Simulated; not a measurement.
# CeHg2, a composed functional: a self-consistent calculation at fixed positions

Program: an electronic-structure code (development build), plane waves with its own PAW datasets. The cell matches entry 1525027 of the Crystallography Open Database, at 0.994 times its volume per atom.

## Input

Lengths are in Å, energies in eV and positions fractional. Keys for the starting density, mixing and convergence are left out.

```yaml
crystal:
  lattice:
    - [4.931704, 0.0, 0.0]
    - [-2.465852, 4.270983, 0.0]
    - [0.0, 0.0, 3.532625]
  atoms:
    - { symbol: Ce, position: [0.0, 0.0, 0.0] }
    - { symbol: Hg, position: [0.3333, 0.6667, 0.5] }
    - { symbol: Hg, position: [0.6666, 0.3333, 0.5] }
kpoints:
  mp_grid: { grid: [3, 3, 3], shift: [0, 0, 0] }
magnetization:
  spin_polarized: false
scf:
  occupations: { method: fermi_dirac }
hamiltonian:
  pseudopotentials: { kind: paw }
  xc:
    exchange: hjs_pbesol
    correlation: pbesol
    exx: { coeff: 0.158, omega: 0.211 }
basis:
  ecutwfc: 420
```

## Result

The hybrid ran on the mesh above. Its free energy and density were then corrected to a 4×4×5 mesh, by adding the change that a PBEsol run showed between the two meshes.

- Free energy: -33890.3109 eV per cell, -11296.7703 eV per atom (its zero depends on the PAW datasets)
- Valence electrons: 52
- k-points at the start of the run: 8
- Spin: not polarised

Electrons near each atom are the smooth valence density's integral over a sphere (radii in Å: Ce 1.40, Hg 1.40). The spheres may overlap, only waves up to 11 Å⁻¹ are summed, and the values aren't ionic charges.

| Atom | Electrons |
|---|---|
| Ce 1 | 9.22 |
| Hg 2 | 18.69 |
| Hg 3 | 18.69 |

Long-wave Fourier components of the smooth valence density, as its integral over the cell times exp(-iG·r), in electrons:

| h k l | d, Å | Re | Im |
|---|---|---|---|
| 0 1 0 | 4.271 | -8.55 | 0.00 |
| 1 0 0 | 4.271 | -8.55 | 0.00 |
| 1 -1 0 | 4.271 | -8.55 | 0.00 |
| 0 0 1 | 3.533 | -22.5 | 0.00 |
| 0 1 1 | 2.722 | 15.1 | 0.00 |
| 0 1 -1 | 2.722 | 15.1 | 0.00 |
| 1 0 1 | 2.722 | 15.1 | 0.00 |
| 1 0 -1 | 2.722 | 15.1 | 0.00 |
| 1 -1 1 | 2.722 | 15.1 | 0.00 |
| 1 -1 -1 | 2.722 | 15.1 | 0.00 |
| 1 1 0 | 2.466 | 23.5 | 0.01 |
| 1 -2 0 | 2.466 | 23.5 | 0.01 |
| 2 -1 0 | 2.466 | 23.5 | 0.01 |
| 0 2 0 | 2.135 | -6.54 | 0.00 |

This state isn't known to be the ground state.
